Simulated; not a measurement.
# TlCs2F6Bi, PBE: a self-consistent calculation at fixed positions

Program: an electronic-structure code (development build), plane waves with its own PAW datasets. The cell is disordered. It was generated, and needn't be a real material.

## Input

Lengths are in Å, energies in eV and positions fractional. Keys for the starting density, mixing and convergence are left out.

```yaml
crystal:
  lattice:
    - [6.01674, 0.48592, 0.215657]
    - [0.642542, 6.765336, -0.580837]
    - [-0.496267, 0.109888, 6.478068]
  atoms:
    - { symbol: Tl, position: [0.287367, 0.969656, 0.999862] }
    - { symbol: Cs, position: [0.737521, 0.245441, 0.801615] }
    - { symbol: Cs, position: [0.191121, 0.511063, 0.246643] }
    - { symbol: F, position: [0.085818, 0.088537, 0.343446] }
    - { symbol: F, position: [0.492439, 0.653493, 0.620268] }
    - { symbol: F, position: [0.334724, 0.139474, 0.515278] }
    - { symbol: F, position: [0.674273, 0.612786, 0.331759] }
    - { symbol: F, position: [0.78133, 0.729178, 0.584053] }
    - { symbol: F, position: [0.276018, 0.891569, 0.600032] }
    - { symbol: Bi, position: [0.718133, 0.96545, 0.278974] }
kpoints:
  mp_grid: { grid: [3, 3, 3], shift: [0.5, 0.5, 0.5] }
magnetization:
  spin_polarized: false
scf:
  occupations: { method: fermi_dirac }
  lower_state_search: "off"
hamiltonian:
  pseudopotentials: { kind: paw }
  xc: pbe
basis:
  ecutwfc: 420
```

## Result

- Free energy: -40024.9779 eV per cell, -4002.4978 eV per atom (its zero depends on the PAW datasets)
- Energy extrapolated to zero smearing: -40024.8556 eV per cell
- Valence electrons: 88
- k-points at the start of the run: 14
- Spin: not polarised

Electrons near each atom are the smooth valence density's integral over a sphere (radii in Å: Tl 1.40, Cs 1.40, F 0.96, Bi 1.40). The spheres may overlap, only waves up to 11 Å⁻¹ are summed, and the values aren't ionic charges.

| Atom | Electrons |
|---|---|
| Tl 1 | 11.15 |
| Cs 2 | 6.67 |
| Cs 3 | 6.67 |
| F 4 | 6.60 |
| F 5 | 6.52 |
| F 6 | 6.57 |
| F 7 | 6.60 |
| F 8 | 6.55 |
| F 9 | 6.52 |
| Bi 10 | 12.52 |

Long-wave Fourier components of the smooth valence density, as its integral over the cell times exp(-iG·r), in electrons:

| h k l | d, Å | Re | Im |
|---|---|---|---|
| 0 1 0 | 6.704 | 22.1 | 10.7 |
| 0 0 1 | 6.477 | -19.1 | -11.6 |
| 1 0 0 | 5.949 | -10.3 | -1.56 |
| 1 1 0 | 4.876 | -5.30 | -16.9 |
| 0 1 -1 | 4.830 | 2.33 | -3.36 |
| 0 1 1 | 4.504 | 1.78 | -12.7 |
| 1 0 -1 | 4.441 | 0.08 | 1.87 |
| 1 0 1 | 4.324 | 8.11 | -11.6 |
| 1 -1 0 | 4.119 | 8.38 | -2.90 |
| 1 1 -1 | 4.039 | -2.42 | -5.25 |
| 1 1 1 | 3.766 | 15.6 | 13.0 |
| 1 -1 1 | 3.515 | -4.88 | -10.4 |
| 1 -1 -1 | 3.438 | -26.7 | 8.12 |
| 0 2 0 | 3.352 | 11.2 | -12.1 |

This state isn't known to be the ground state.
